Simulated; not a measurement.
# EuOs2In2, PBE: a self-consistent calculation at fixed positions

Program: an electronic-structure code (development build), plane waves with its own PAW datasets. The cell is a known structure type with other elements put in, then strained and with its atoms displaced. It was generated, and needn't be a real material.

## Input

Lengths are in Å, energies in eV and positions fractional. Keys for the starting density, mixing and convergence are left out.

```yaml
crystal:
  lattice:
    - [0.055069, 4.617829, 0.107237]
    - [4.448392, 0.055069, -0.071484]
    - [2.335487, 2.210801, -5.197798]
  atoms:
    - { symbol: Eu, position: [0.941292, 0.95923, 0.030768] }
    - { symbol: Os, position: [0.811873, 0.271867, 0.462643] }
    - { symbol: Os, position: [0.293938, 0.740435, 0.475431] }
    - { symbol: In, position: [0.372961, 0.388246, 0.234722] }
    - { symbol: In, position: [0.624849, 0.606159, 0.733413] }
kpoints:
  mp_grid: { grid: [4, 5, 4], shift: [0.5, 0.0, 0.0] }
magnetization:
  spin_polarized: false
scf:
  occupations: { method: fermi_dirac }
  lower_state_search: "off"
hamiltonian:
  pseudopotentials: { kind: paw }
  xc: pbe
basis:
  ecutwfc: 420
```

## Result

- Free energy: -42721.6823 eV per cell, -8544.3365 eV per atom (its zero depends on the PAW datasets)
- Energy extrapolated to zero smearing: -42721.2279 eV per cell
- Valence electrons: 75
- k-points at the start of the run: 40
- Spin: not polarised

Electrons near each atom are the smooth valence density's integral over a sphere (radii in Å: Eu 1.40, Os 1.40, In 1.40). The spheres may overlap, only waves up to 11 Å⁻¹ are summed, and the values aren't ionic charges.

| Atom | Electrons |
|---|---|
| Eu 1 | 14.70 |
| Os 2 | 14.82 |
| Os 3 | 14.83 |
| In 4 | 12.09 |
| In 5 | 11.92 |

Long-wave Fourier components of the smooth valence density, as its integral over the cell times exp(-iG·r), in electrons:

| h k l | d, Å | Re | Im |
|---|---|---|---|
| 0 0 1 | 5.209 | -12.6 | -7.76 |
| 1 0 0 | 4.295 | -0.82 | 3.97 |
| 1 0 1 | 4.145 | -1.82 | 0.76 |
| 0 1 1 | 4.138 | 1.60 | -0.43 |
| 0 1 0 | 4.041 | -5.28 | 2.89 |
| 1 1 1 | 3.243 | 6.07 | 9.80 |
| 1 -1 0 | 3.161 | 7.38 | 6.56 |
| 1 0 -1 | 2.841 | 16.5 | 4.78 |
| 0 1 2 | 2.782 | 19.2 | 1.07 |
| 1 -1 -1 | 2.772 | 21.6 | -5.00 |
| 1 1 0 | 2.765 | 23.7 | -0.79 |
| 1 1 2 | 2.741 | 23.5 | 2.06 |
| 1 0 2 | 2.713 | 17.8 | 1.83 |
| 0 1 -1 | 2.694 | 18.5 | 2.53 |

This state isn't known to be the ground state.
